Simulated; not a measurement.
# H3, revPBE with spin-orbit coupling: a self-consistent calculation at fixed positions

Program: an electronic-structure code (development build), plane waves with its own PAW datasets. The cell is a known structure type with other elements put in, then strained and with its atoms displaced. It was generated, and needn't be a real material.

## Input

Lengths are in Å, energies in eV and positions fractional. Keys for the starting density, mixing and convergence are left out.

```yaml
crystal:
  lattice:
    - [2.572683, -0.04471, 0.021743]
    - [-1.325061, 2.373386, 0.022002]
    - [0.02892, 0.050487, 3.581759]
  atoms:
    - { symbol: H, position: [0.232032, 0.009935, 0.309841] }
    - { symbol: H, position: [0.977203, 0.217359, 0.67923] }
    - { symbol: H, position: [0.714061, 0.733784, 0.008089] }
kpoints:
  mp_grid: { grid: [8, 8, 5], shift: [0.0, 0.5, 0.5] }
magnetization:
  noncollinear: true
  spin_orbit: true
scf:
  occupations: { method: gaussian, width: 0.0125 }
hamiltonian:
  pseudopotentials: { kind: paw_fr }
  xc: revpbe
basis:
  ecutwfc: 420
```

## Result

- Free energy: -43.4557 eV per cell, -14.4852 eV per atom (its zero depends on the PAW datasets)
- Energy extrapolated to zero smearing: -43.4557 eV per cell
- Valence electrons: 3
- k-points at the start of the run: 160
- Spin: spinor wavefunctions, with every site's spin moment under 0.01 μB

Electrons near each atom are the smooth valence density's integral over a sphere (radii in Å: H 0.66). The spheres may overlap, only waves up to 11 Å⁻¹ are summed, and the values aren't ionic charges.

| Atom | Electrons |
|---|---|
| H 1 | 0.44 |
| H 2 | 0.44 |
| H 3 | 0.45 |

Long-wave Fourier components of the smooth valence density, as its integral over the cell times exp(-iG·r), in electrons:

| h k l | d, Å | Re | Im |
|---|---|---|---|
| 0 0 1 | 3.580 | 0.13 | -0.04 |
| 0 1 0 | 2.349 | 0.54 | -0.01 |
| 1 -1 0 | 2.289 | 0.58 | 0.07 |
| 1 0 0 | 2.224 | 0.42 | 0.07 |
| 0 1 1 | 1.990 | 0.13 | 0.26 |
| 0 1 -1 | 1.939 | -0.40 | 0.63 |
| 1 -1 1 | 1.930 | -0.29 | -0.03 |
| 1 -1 -1 | 1.927 | 0.77 | 0.06 |
| 1 0 1 | 1.914 | -0.47 | 0.58 |
| 1 0 -1 | 1.865 | 0.10 | 0.17 |
| 0 0 2 | 1.790 | -0.09 | -0.05 |
| 0 1 2 | 1.444 | -0.23 | 0.32 |
| 1 0 2 | 1.414 | -0.01 | 0.13 |
| 1 -1 2 | 1.411 | 0.31 | 0.02 |

This state isn't known to be the ground state.
